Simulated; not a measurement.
# Y4Pt4Ga4Pb2F2Br2, PBE: a self-consistent calculation at fixed positions

Program: an electronic-structure code (development build), plane waves with its own PAW datasets. The cell is a stack of two films. It was generated, and needn't be a real material.

## Input

Lengths are in Å, energies in eV and positions fractional. Keys for the starting density, mixing and convergence are left out.

```yaml
crystal:
  lattice:
    - [4.368669, 0.072544, 0.072378]
    - [-0.122428, -7.450505, 0.000799]
    - [0.210324, -0.001375, 12.662258]
  atoms:
    - { symbol: "Y", position: [0.747999, 0.839168, 0.208829] }
    - { symbol: "Y", position: [0.238301, 0.391666, 0.509028] }
    - { symbol: "Y", position: [0.740652, 0.337245, 0.268418] }
    - { symbol: "Y", position: [0.243135, 0.890942, 0.57] }
    - { symbol: Pt, position: [0.75209, 0.078838, 0.448362] }
    - { symbol: Pt, position: [0.246561, 0.151908, 0.154067] }
    - { symbol: Pt, position: [0.740396, 0.576433, 0.028429] }
    - { symbol: Pt, position: [0.240766, 0.650038, 0.326058] }
    - { symbol: Ga, position: [0.747975, 0.190836, 0.041673] }
    - { symbol: Ga, position: [0.246825, 0.03951, 0.338358] }
    - { symbol: Ga, position: [0.73157, 0.691362, 0.437861] }
    - { symbol: Ga, position: [0.239515, 0.533876, 0.139877] }
    - { symbol: Pb, position: [0.633828, 0.687473, 0.725031] }
    - { symbol: Pb, position: [0.137705, 0.299442, 0.889817] }
    - { symbol: F, position: [0.636567, 0.49678, 0.893617] }
    - { symbol: F, position: [0.145653, 0.496878, 0.723016] }
    - { symbol: Br, position: [0.638236, 0.146889, 0.720925] }
    - { symbol: Br, position: [0.134355, 0.844665, 0.896125] }
kpoints:
  mp_grid: { grid: [4, 3, 2], shift: [0.5, 0.0, 0.5] }
magnetization:
  spin_polarized: false
scf:
  occupations: { method: fermi_dirac }
  lower_state_search: "off"
hamiltonian:
  pseudopotentials: { kind: paw }
  xc: pbe
basis:
  ecutwfc: 420
```

## Result

- Free energy: -111624.7928 eV per cell, -6201.3774 eV per atom (its zero depends on the PAW datasets)
- Energy extrapolated to zero smearing: -111624.6433 eV per cell
- Valence electrons: 224
- k-points at the start of the run: 12
- Spin: not polarised

Electrons near each atom are the smooth valence density's integral over a sphere (radii in Å: Y 1.40, Pt 1.40, Ga 1.40, Pb 1.40, F 0.96, Br 1.40). The spheres may overlap, only waves up to 11 Å⁻¹ are summed, and the values aren't ionic charges.

| Atom | Electrons |
|---|---|
| Y 1 | 8.84 |
| Y 2 | 8.68 |
| Y 3 | 8.85 |
| Y 4 | 8.85 |
| Pt 5 | 16.97 |
| Pt 6 | 17.04 |
| Pt 7 | 17.16 |
| Pt 8 | 17.05 |
| Ga 9 | 12.03 |
| Ga 10 | 12.21 |
| Ga 11 | 12.07 |
| Ga 12 | 12.09 |
| Pb 13 | 11.86 |
| Pb 14 | 11.88 |
| F 15 | 6.78 |
| F 16 | 6.64 |
| Br 17 | 6.01 |
| Br 18 | 5.99 |

Long-wave Fourier components of the smooth valence density, as its integral over the cell times exp(-iG·r), in electrons:

| h k l | d, Å | Re | Im |
|---|---|---|---|
| 0 0 1 | 12.657 | 2.65 | -39.2 |
| 0 1 0 | 7.447 | -15.1 | -1.13 |
| 0 1 1 | 6.422 | -28.6 | -30.1 |
| 0 1 -1 | 6.416 | -21.1 | -8.15 |
| 0 0 2 | 6.329 | 4.39 | 9.21 |
| 0 1 2 | 4.825 | -4.32 | -8.13 |
| 0 1 -2 | 4.820 | 8.34 | -11.4 |
| 1 0 0 | 4.365 | -0.07 | -0.21 |
| 0 0 3 | 4.219 | -1.97 | -23.0 |
| 1 0 1 | 4.169 | -7.19 | 4.30 |
| 1 0 -1 | 4.085 | 15.8 | 9.48 |
| 1 -1 0 | 3.821 | 9.15 | 7.96 |
| 0 2 0 | 3.724 | 1.69 | -45.1 |
| 1 1 0 | 3.713 | -6.87 | -7.54 |

This state isn't known to be the ground state.
